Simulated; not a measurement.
# Au12Pr2, PBE: a self-consistent calculation at fixed positions

Program: an electronic-structure code (development build), plane waves with its own PAW datasets. The cell matches entry 2105396 of the Crystallography Open Database, at 1.027 times its volume per atom.

## Input

Lengths are in Å, energies in eV and positions fractional. Keys for the starting density, mixing and convergence are left out.

```yaml
crystal:
  lattice:
    - [3.917249, 3.907159, 0.0]
    - [3.917249, -3.907159, 0.0]
    - [1.637334, 0.0, -9.009662]
  atoms:
    - { symbol: Au, position: [0.8433, 0.9599, 0.6351] }
    - { symbol: Au, position: [0.0401, 0.1567, 0.8649] }
    - { symbol: Au, position: [0.1567, 0.0401, 0.3649] }
    - { symbol: Au, position: [0.9599, 0.8433, 0.1351] }
    - { symbol: Au, position: [0.5421, 0.1649, 0.8725] }
    - { symbol: Au, position: [0.8351, 0.4579, 0.6275] }
    - { symbol: Au, position: [0.4579, 0.8351, 0.1275] }
    - { symbol: Au, position: [0.1649, 0.5421, 0.3725] }
    - { symbol: Pr, position: [0.3148, 0.6852, 0.75] }
    - { symbol: Pr, position: [0.6852, 0.3148, 0.25] }
    - { symbol: Au, position: [0.3821, 0.2213, 0.5814] }
    - { symbol: Au, position: [0.7787, 0.6179, 0.9186] }
    - { symbol: Au, position: [0.6179, 0.7787, 0.4186] }
    - { symbol: Au, position: [0.2213, 0.3821, 0.0814] }
kpoints:
  mp_grid: { grid: [4, 4, 2], shift: [0.0, 0.0, 0.0] }
magnetization:
  spin_polarized: false
scf:
  occupations: { method: fermi_dirac }
  lower_state_search: "off"
hamiltonian:
  pseudopotentials: { kind: paw }
  xc: pbe
basis:
  ecutwfc: 420
```

## Result

- Free energy: -171665.5950 eV per cell, -12261.8282 eV per atom (its zero depends on the PAW datasets)
- Energy extrapolated to zero smearing: -171665.0655 eV per cell
- Valence electrons: 254
- k-points at the start of the run: 14
- Spin: not polarised

Electrons near each atom are the smooth valence density's integral over a sphere (radii in Å: Au 1.40, Pr 1.40). The spheres may overlap, only waves up to 11 Å⁻¹ are summed, and the values aren't ionic charges.

| Atom | Electrons |
|---|---|
| Au 1 | 17.89 |
| Au 2 | 17.89 |
| Au 3 | 17.89 |
| Au 4 | 17.89 |
| Au 5 | 17.89 |
| Au 6 | 17.89 |
| Au 7 | 17.89 |
| Au 8 | 17.89 |
| Pr 9 | 10.36 |
| Pr 10 | 10.36 |
| Au 11 | 17.85 |
| Au 12 | 17.85 |
| Au 13 | 17.85 |
| Au 14 | 17.85 |

Long-wave Fourier components of the smooth valence density, as its integral over the cell times exp(-iG·r), in electrons:

| h k l | d, Å | Re | Im |
|---|---|---|---|
| 0 1 0 | 5.488 | 8.82 | 0.00 |
| 1 0 0 | 5.488 | 8.82 | 0.00 |
| 0 1 1 | 4.977 | 25.6 | 0.00 |
| 1 0 1 | 4.977 | -25.6 | 0.00 |
| 0 0 2 | 4.505 | 4.92 | 0.00 |
| 0 1 -1 | 4.442 | -27.9 | 0.00 |
| 1 0 -1 | 4.442 | 27.9 | 0.00 |
| 1 -1 0 | 3.907 | 21.2 | 0.00 |
| 1 1 0 | 3.854 | -26.4 | 0.00 |
| 0 1 2 | 3.722 | -0.11 | 0.00 |
| 1 0 2 | 3.722 | -0.11 | 0.00 |
| 1 -1 1 | 3.585 | 12.2 | 0.00 |
| 1 -1 -1 | 3.585 | -12.2 | 0.00 |
| 0 1 -2 | 3.283 | -13.4 | 0.00 |

This state isn't known to be the ground state.
